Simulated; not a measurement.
# LiSi3Pd, revPBE: a self-consistent calculation at fixed positions

Program: an electronic-structure code (development build), plane waves with its own PAW datasets. The cell is strained, with displaced atoms. It was generated, and needn't be a real material.

## Input

Lengths are in Å, energies in eV and positions fractional. Keys for the starting density, mixing and convergence are left out.

```yaml
crystal:
  lattice:
    - [-0.097681, 4.186172, -0.022235]
    - [4.118284, -0.097681, -0.093087]
    - [2.128637, 2.072511, -5.598859]
  atoms:
    - { symbol: Li, position: [0.618375, 0.679786, 0.72167] }
    - { symbol: Si, position: [0.782554, 0.307592, 0.463579] }
    - { symbol: Si, position: [0.269566, 0.777074, 0.470702] }
    - { symbol: Pd, position: [0.996932, 0.01266, 0.00043] }
    - { symbol: Si, position: [0.406038, 0.385002, 0.223841] }
kpoints:
  mp_grid: { grid: [5, 5, 3], shift: [0.5, 0.0, 0.5] }
magnetization:
  spin_polarized: false
scf:
  occupations: { method: fermi_dirac }
  lower_state_search: "off"
hamiltonian:
  pseudopotentials: { kind: paw }
  xc: revpbe
basis:
  ecutwfc: 420
```

## Result

- Free energy: -9095.4990 eV per cell, -1819.0998 eV per atom (its zero depends on the PAW datasets)
- Energy extrapolated to zero smearing: -9095.4531 eV per cell
- Valence electrons: 33
- k-points at the start of the run: 38
- Spin: not polarised

Electrons near each atom are the smooth valence density's integral over a sphere (radii in Å: Li 1.40, Si 1.40, Pd 1.40). The spheres may overlap, only waves up to 11 Å⁻¹ are summed, and the values aren't ionic charges.

| Atom | Electrons |
|---|---|
| Li 1 | 2.94 |
| Si 2 | 3.13 |
| Si 3 | 3.16 |
| Pd 4 | 16.90 |
| Si 5 | 3.30 |

Long-wave Fourier components of the smooth valence density, as its integral over the cell times exp(-iG·r), in electrons:

| h k l | d, Å | Re | Im |
|---|---|---|---|
| 0 0 1 | 5.537 | 10.4 | -1.40 |
| 1 0 1 | 3.928 | 11.3 | -0.23 |
| 0 1 1 | 3.912 | 10.8 | -1.25 |
| 1 0 0 | 3.897 | 10.8 | 0.68 |
| 0 1 0 | 3.800 | 11.0 | -0.24 |
| 1 -1 0 | 3.004 | 12.3 | 1.50 |
| 1 1 1 | 2.865 | 12.2 | -0.60 |
| 0 1 2 | 2.809 | 12.7 | -1.45 |
| 1 0 2 | 2.784 | 13.1 | 0.13 |
| 0 0 2 | 2.768 | 9.98 | -0.32 |
| 1 0 -1 | 2.751 | 12.6 | 0.66 |
| 0 1 -1 | 2.688 | 12.8 | -0.97 |
| 1 -1 -1 | 2.667 | 12.3 | -0.09 |
| 1 -1 1 | 2.615 | 10.5 | 2.13 |

This state isn't known to be the ground state.
